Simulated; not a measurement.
# AuOCs3, r2SCAN: a self-consistent calculation at fixed positions

Program: an electronic-structure code (development build), plane waves with its own PAW datasets. The cell is disordered. It was generated, and needn't be a real material.

## Input

Lengths are in Å, energies in eV and positions fractional. Keys for the starting density, mixing and convergence are left out.

```yaml
crystal:
  lattice:
    - [5.633179, 0.187225, -0.182323]
    - [0.313207, 5.11258, -0.165816]
    - [0.172595, -0.164944, 6.249099]
  atoms:
    - { symbol: Au, position: [0.412061, 0.768888, 0.220306] }
    - { symbol: O, position: [0.216305, 0.500239, 0.006373] }
    - { symbol: Cs, position: [0.920444, 0.645737, 0.441761] }
    - { symbol: Cs, position: [0.974362, 0.047144, 0.965156] }
    - { symbol: Cs, position: [0.458273, 0.207729, 0.596089] }
kpoints:
  mp_grid: { grid: [3, 4, 3], shift: [0.0, 0.5, 0.5] }
magnetization:
  spin_polarized: false
scf:
  occupations: { method: methfessel_paxton, width: 0.2931 }
  lower_state_search: "off"
hamiltonian:
  pseudopotentials: { kind: paw }
  xc: r2scan
basis:
  ecutwfc: 500
```

## Result

- Free energy: -30788.7324 eV per cell, -6157.7465 eV per atom (its zero depends on the PAW datasets)
- Energy extrapolated to zero smearing: -30788.7325 eV per cell
- Valence electrons: 52
- k-points at the start of the run: 18
- Spin: not polarised

Electrons near each atom are the smooth valence density's integral over a sphere (radii in Å: Au 1.40, O 0.95, Cs 1.40). The spheres may overlap, only waves up to 11 Å⁻¹ are summed, and the values aren't ionic charges.

| Atom | Electrons |
|---|---|
| Au 1 | 17.89 |
| O 2 | 5.50 |
| Cs 3 | 6.72 |
| Cs 4 | 6.71 |
| Cs 5 | 6.71 |

Long-wave Fourier components of the smooth valence density, as the integral over the cell of the density times exp(-iG·r), in electrons:

| h k l | d, Å | Re | Im |
|---|---|---|---|
| 0 0 1 | 6.244 | 3.91 | -14.2 |
| 1 0 0 | 5.614 | -7.40 | -12.1 |
| 0 1 0 | 5.093 | -0.21 | 13.3 |
| 1 0 -1 | 4.175 | 9.98 | -16.4 |
| 1 0 1 | 4.174 | -2.79 | 2.26 |
| 0 1 -1 | 4.061 | -17.5 | 0.36 |
| 1 1 0 | 3.964 | 2.68 | -2.51 |
| 0 1 1 | 3.841 | 18.5 | 2.24 |
| 1 -1 0 | 3.605 | -6.59 | 9.34 |
| 1 1 -1 | 3.416 | 21.1 | 2.37 |
| 1 1 1 | 3.282 | -4.61 | -5.60 |
| 1 -1 1 | 3.178 | 11.1 | 22.0 |
| 0 0 2 | 3.122 | -0.23 | -4.03 |
| 1 -1 -1 | 3.070 | -8.85 | 4.77 |

This state isn't known to be the ground state.
